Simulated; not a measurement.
# Pd4Nd2Si4, PBE +U: a self-consistent calculation at fixed positions

Program: an electronic-structure code (development build), plane waves with its own PAW datasets. The cell is strained, with displaced atoms. It was generated, and needn't be a real material.

## Input

Lengths are in Å, energies in eV and positions fractional. Keys for the starting density, mixing and convergence are left out.

```yaml
crystal:
  lattice:
    - [-1.990014, 2.212645, 4.943378]
    - [4.210309, 0.068735, 0.068646]
    - [2.127483, 6.470766, -4.813928]
  atoms:
    - { symbol: Pd, position: [0.136237, 0.23641, 0.618876], spin: 1.0 }
    - { symbol: Pd, position: [0.606128, 0.248358, 0.115176], spin: -1.0 }
    - { symbol: Pd, position: [0.344259, 0.791839, 0.878567], spin: 1.0 }
    - { symbol: Pd, position: [0.894407, 0.786966, 0.390943], spin: -1.0 }
    - { symbol: Nd, position: [0.00096, 0.986434, 0.020638], spin: 3.0 }
    - { symbol: Nd, position: [0.538756, 0.006174, 0.54145], spin: -3.0 }
    - { symbol: Si, position: [0.066037, 0.383469, 0.299568] }
    - { symbol: Si, position: [0.52799, 0.359396, 0.827333] }
    - { symbol: Si, position: [0.457522, 0.688761, 0.209427] }
    - { symbol: Si, position: [0.919076, 0.68943, 0.688149] }
kpoints:
  mp_grid: { grid: [4, 5, 3], shift: [0.0, 0.0, 0.0] }
magnetization:
  spin_polarized: true
scf:
  occupations: { method: methfessel_paxton, width: 0.2676 }
hamiltonian:
  pseudopotentials: { kind: paw }
  xc: pbe
  hubbard:
    projectors: all-electron-ortho-atomic
    sites:
      - { species: Nd, l: f, u_eff: 5.55 }
      - { species: Pd, l: d, u_eff: 2.94 }
basis:
  ecutwfc: 420
```

## Result

- Free energy: -45098.8062 eV per cell, -4509.8806 eV per atom (its zero depends on the PAW datasets)
- Energy extrapolated to zero smearing: -45098.8049 eV per cell
- Valence electrons: 116
- k-points at the start of the run: 31
- Spin: collinear
- Total spin moment of the cell: about 0.0 μB

Electrons near each atom are the smooth valence density's integral over a sphere (radii in Å: Pd 1.40, Nd 1.40, Si 1.40). The spheres may overlap, only waves up to 11 Å⁻¹ are summed, and the values aren't ionic charges. The spin moments are the program's own, from other spheres that don't overlap.

| Atom | Electrons | Spin moment, μB |
|---|---|---|
| Pd 1 | 17.65 | 0.00 |
| Pd 2 | 17.69 | 0.00 |
| Pd 3 | 17.66 | 0.00 |
| Pd 4 | 17.61 | 0.00 |
| Nd 5 | 11.43 | 3.02 |
| Nd 6 | 11.46 | -2.99 |
| Si 7 | 3.51 | 0.00 |
| Si 8 | 3.82 | 0.00 |
| Si 9 | 3.59 | 0.00 |
| Si 10 | 3.71 | 0.00 |

Long-wave Fourier components of the smooth valence density, as its integral over the cell times exp(-iG·r), in electrons:

| h k l | d, Å | Re | Im |
|---|---|---|---|
| 0 0 1 | 7.860 | -0.20 | 2.48 |
| 1 0 0 | 5.324 | 1.44 | -2.98 |
| 1 0 -1 | 4.942 | -40.3 | -0.81 |
| 1 0 1 | 4.016 | 8.46 | -5.25 |
| 0 0 2 | 3.930 | 16.2 | -6.26 |
| 0 1 0 | 3.916 | 21.2 | 0.42 |
| 1 -1 -1 | 3.827 | -0.30 | -2.46 |
| 0 1 1 | 3.793 | -0.65 | 2.04 |
| 1 -1 0 | 3.664 | 0.93 | -5.65 |
| 1 0 -2 | 3.558 | -0.42 | -2.39 |
| 0 1 -1 | 3.275 | -0.24 | -2.66 |
| 1 -1 -2 | 3.254 | 0.02 | 0.92 |
| 0 1 2 | 3.069 | -29.4 | -0.78 |
| 1 -1 1 | 2.974 | -29.4 | -9.02 |

This state isn't known to be the ground state. An open f shell has many self-consistent states, and a run often ends in a higher one.
